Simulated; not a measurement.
# Rh2Pb4, PBE: a self-consistent calculation at fixed positions

Program: an electronic-structure code (development build), plane waves with its own PAW datasets. The cell is strained, with displaced atoms. It was generated, and needn't be a real material.

## Input

Lengths are in Å, energies in eV and positions fractional. Keys for the starting density, mixing and convergence are left out.

```yaml
crystal:
  lattice:
    - [-3.235316, 3.154033, 2.839409]
    - [3.363522, -3.213689, 3.052885]
    - [3.233061, 3.211435, -2.907199]
  atoms:
    - { symbol: Rh, position: [0.198198, 0.237407, 0.981907] }
    - { symbol: Rh, position: [0.765243, 0.75032, 0.050761] }
    - { symbol: Pb, position: [0.681407, 0.223486, 0.857607] }
    - { symbol: Pb, position: [0.190412, 0.369586, 0.542071] }
    - { symbol: Pb, position: [0.323568, 0.809312, 0.171751] }
    - { symbol: Pb, position: [0.892402, 0.691638, 0.505465] }
kpoints:
  mp_grid: { grid: [4, 4, 4], shift: [0.0, 0.0, 0.0] }
magnetization:
  spin_polarized: false
scf:
  occupations: { method: fermi_dirac }
  lower_state_search: "off"
hamiltonian:
  pseudopotentials: { kind: paw }
  xc: pbe
basis:
  ecutwfc: 420
```

## Result

- Free energy: -60430.0843 eV per cell, -10071.6807 eV per atom (its zero depends on the PAW datasets)
- Energy extrapolated to zero smearing: -60430.0351 eV per cell
- Valence electrons: 90
- k-points at the start of the run: 36
- Spin: not polarised

Electrons near each atom are the smooth valence density's integral over a sphere (radii in Å: Rh 1.40, Pb 1.40). The spheres may overlap, only waves up to 11 Å⁻¹ are summed, and the values aren't ionic charges.

| Atom | Electrons |
|---|---|
| Rh 1 | 16.40 |
| Rh 2 | 16.49 |
| Pb 3 | 12.23 |
| Pb 4 | 12.20 |
| Pb 5 | 12.19 |
| Pb 6 | 12.24 |

Long-wave Fourier components of the smooth valence density, as its integral over the cell times exp(-iG·r), in electrons:

| h k l | d, Å | Re | Im |
|---|---|---|---|
| 1 -1 0 | 4.579 | 14.5 | -0.21 |
| 0 0 1 | 4.579 | 17.9 | -0.75 |
| 0 1 0 | 4.490 | -4.11 | 1.55 |
| 0 1 -1 | 4.367 | -9.33 | -0.90 |
| 1 0 -1 | 4.298 | -3.43 | 2.25 |
| 1 0 0 | 4.278 | 8.42 | -2.25 |
| 1 -1 -1 | 3.296 | 7.45 | 1.75 |
| 1 -1 1 | 3.182 | 7.29 | 1.09 |
| 1 1 -1 | 2.943 | 7.39 | -10.1 |
| 1 -2 0 | 2.673 | -16.6 | -1.91 |
| 0 1 1 | 2.652 | 24.6 | -5.40 |
| 1 -2 1 | 2.616 | 16.1 | 1.08 |
| 1 0 -2 | 2.591 | 18.1 | 1.18 |
| 1 0 1 | 2.577 | -10.3 | 3.93 |

This state isn't known to be the ground state.
